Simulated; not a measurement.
# Pt4Sn4Hf4, PBE: a self-consistent calculation at fixed positions

Program: an electronic-structure code (development build), plane waves with its own PAW datasets. The cell is disordered. It was generated, and needn't be a real material.

## Input

Lengths are in Å, energies in eV and positions fractional. Keys for the starting density, mixing and convergence are left out.

```yaml
crystal:
  lattice:
    - [6.745527, 1.157803, 0.736956]
    - [-1.031331, 5.896645, -0.223923]
    - [0.245193, 0.205321, 6.29928]
  atoms:
    - { symbol: Pt, position: [0.934766, 0.192274, 0.529322] }
    - { symbol: Pt, position: [0.205802, 0.424065, 0.687213] }
    - { symbol: Pt, position: [0.988184, 0.671797, 0.975852] }
    - { symbol: Pt, position: [0.589078, 0.495777, 0.288791] }
    - { symbol: Sn, position: [0.216725, 0.471614, 0.224038] }
    - { symbol: Sn, position: [0.243171, 0.948871, 0.111022] }
    - { symbol: Sn, position: [0.521121, 0.682498, 0.676233] }
    - { symbol: Sn, position: [0.631705, 0.844523, 0.035761] }
    - { symbol: Hf, position: [0.936506, 0.714539, 0.526687] }
    - { symbol: Hf, position: [0.51479, 0.272094, 0.902174] }
    - { symbol: Hf, position: [0.441856, 0.080433, 0.461327] }
    - { symbol: Hf, position: [0.902356, 0.215022, 0.083014] }
kpoints:
  mp_grid: { grid: [3, 3, 3], shift: [0.5, 0.5, 0.0] }
magnetization:
  spin_polarized: false
scf:
  occupations: { method: fermi_dirac }
  lower_state_search: "off"
hamiltonian:
  pseudopotentials: { kind: paw }
  xc: pbe
basis:
  ecutwfc: 420
```

## Result

- Free energy: -137075.6129 eV per cell, -11422.9677 eV per atom (its zero depends on the PAW datasets)
- Energy extrapolated to zero smearing: -137075.4682 eV per cell
- Valence electrons: 232
- k-points at the start of the run: 14
- Spin: not polarised

Electrons near each atom are the smooth valence density's integral over a sphere (radii in Å: Pt 1.40, Sn 1.40, Hf 1.40). The spheres may overlap, only waves up to 11 Å⁻¹ are summed, and the values aren't ionic charges.

| Atom | Electrons |
|---|---|
| Pt 1 | 16.86 |
| Pt 2 | 17.12 |
| Pt 3 | 17.12 |
| Pt 4 | 17.10 |
| Sn 5 | 12.51 |
| Sn 6 | 12.55 |
| Sn 7 | 12.62 |
| Sn 8 | 12.59 |
| Hf 9 | 23.77 |
| Hf 10 | 24.01 |
| Hf 11 | 23.86 |
| Hf 12 | 23.88 |

Long-wave Fourier components of the smooth valence density, as the integral over the cell of the density times exp(-iG·r), in electrons:

| h k l | d, Å | Re | Im |
|---|---|---|---|
| 1 0 0 | 6.805 | -0.27 | 3.59 |
| 0 0 1 | 6.235 | 1.39 | -6.80 |
| 0 1 0 | 5.990 | -13.3 | -20.2 |
| 1 0 1 | 4.986 | 2.72 | 4.34 |
| 1 -1 0 | 4.508 | -4.01 | -11.6 |
| 1 1 0 | 4.484 | -15.6 | 19.7 |
| 0 1 -1 | 4.344 | 3.04 | -2.42 |
| 0 1 1 | 4.296 | -5.62 | -19.3 |
| 1 0 -1 | 4.287 | -5.11 | 10.6 |
| 1 -1 1 | 3.856 | -8.36 | 10.7 |
| 1 1 1 | 3.808 | -0.85 | -13.4 |
| 1 1 -1 | 3.493 | 45.2 | 14.4 |
| 1 -1 -1 | 3.479 | -6.20 | 0.84 |
| 2 0 0 | 3.403 | 57.5 | 17.6 |

This state isn't known to be the ground state.
